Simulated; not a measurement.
# Mn2BrO3, PBE with spin-orbit coupling: a self-consistent calculation at fixed positions

Program: an electronic-structure code (development build), plane waves with its own PAW datasets. The cell is a known structure type with other elements put in, at an estimated volume. It was generated, and needn't be a real material.

## Input

Lengths are in Å, energies in eV and positions fractional. Keys for the starting density, mixing and convergence are left out.

```yaml
crystal:
  lattice:
    - [2.8505744, 4.93733838, 0.0]
    - [-2.8505744, 4.93733838, 0.0]
    - [0.0, 0.0, 3.83362334]
  atoms:
    - { symbol: Mn, position: [0.3333, 0.3334, 0.5], spin: 4.5, spin_axis: [0.5, 0.86603, 0.0] }
    - { symbol: Mn, position: [0.6666, 0.6667, 0.5], spin: 4.5, spin_axis: [0.5, 0.86603, 0.0] }
    - { symbol: Br, position: [0.0, 0.0, 0.0] }
    - { symbol: O, position: [0.5, 0.5, 0.0] }
    - { symbol: O, position: [0.5, 0.0, 0.0] }
    - { symbol: O, position: [0.0, 0.5, 0.0] }
kpoints:
  mp_grid: { grid: [4, 4, 5], shift: [0.0, 0.0, 0.5] }
magnetization:
  noncollinear: true
  spin_orbit: true
scf:
  occupations: { method: cold, width: 0.1818 }
hamiltonian:
  pseudopotentials: { kind: paw_fr }
  xc: pbe
basis:
  ecutwfc: 420
```

## Result

- Free energy: -12275.5123 eV per cell, -2045.9187 eV per atom (its zero depends on the PAW datasets)
- Energy extrapolated to zero smearing: -12275.5139 eV per cell
- Valence electrons: 55
- k-points at the start of the run: 50
- Spin: spinor wavefunctions
- Total spin moment of the cell: about (4.4, 7.6, 0.0) μB

Electrons near each atom are the smooth valence density's integral over a sphere (radii in Å: Mn 1.40, Br 1.40, O 0.95). The spheres may overlap, only waves up to 11 Å⁻¹ are summed, and the values aren't ionic charges. The spin moments are the program's own, under a smooth weight round each atom that overlaps its neighbours', so an atom can show some of a neighbour's spin and they needn't add up to the total.

| Atom | Electrons | Spin moment (x, y, z), μB |
|---|---|---|
| Mn 1 | 13.46 | 2.11, 3.65, 0.00 |
| Mn 2 | 13.46 | 2.11, 3.65, 0.00 |
| Br 3 | 5.73 | -0.03, -0.05, 0.00 |
| O 4 | 5.35 | -0.06, -0.13, 0.00 |
| O 5 | 5.34 | -0.07, -0.12, 0.00 |
| O 6 | 5.34 | -0.08, -0.12, 0.00 |

Long-wave Fourier components of the smooth valence density, as its integral over the cell times exp(-iG·r), in electrons:

| h k l | d, Å | Re | Im |
|---|---|---|---|
| 0 1 0 | 4.937 | -13.0 | 0.00 |
| 1 0 0 | 4.937 | -13.0 | 0.00 |
| 1 1 0 | 4.937 | -13.0 | 0.00 |
| 0 0 1 | 3.834 | -3.81 | 0.00 |
| 0 1 1 | 3.028 | 8.60 | 0.00 |
| 0 1 -1 | 3.028 | 8.60 | 0.00 |
| 1 0 1 | 3.028 | 8.60 | 0.00 |
| 1 0 -1 | 3.028 | 8.60 | 0.00 |
| 1 1 1 | 3.028 | 8.59 | 0.00 |
| 1 1 -1 | 3.028 | 8.59 | 0.00 |
| 1 -1 0 | 2.851 | 18.2 | 0.01 |
| 1 2 0 | 2.851 | 18.2 | -0.01 |
| 2 1 0 | 2.851 | 18.2 | 0.01 |
| 0 2 0 | 2.469 | 4.06 | 0.01 |

A later search on this cell and these settings reached a state 2.7 meV per atom lower, so the state above isn't the ground state.
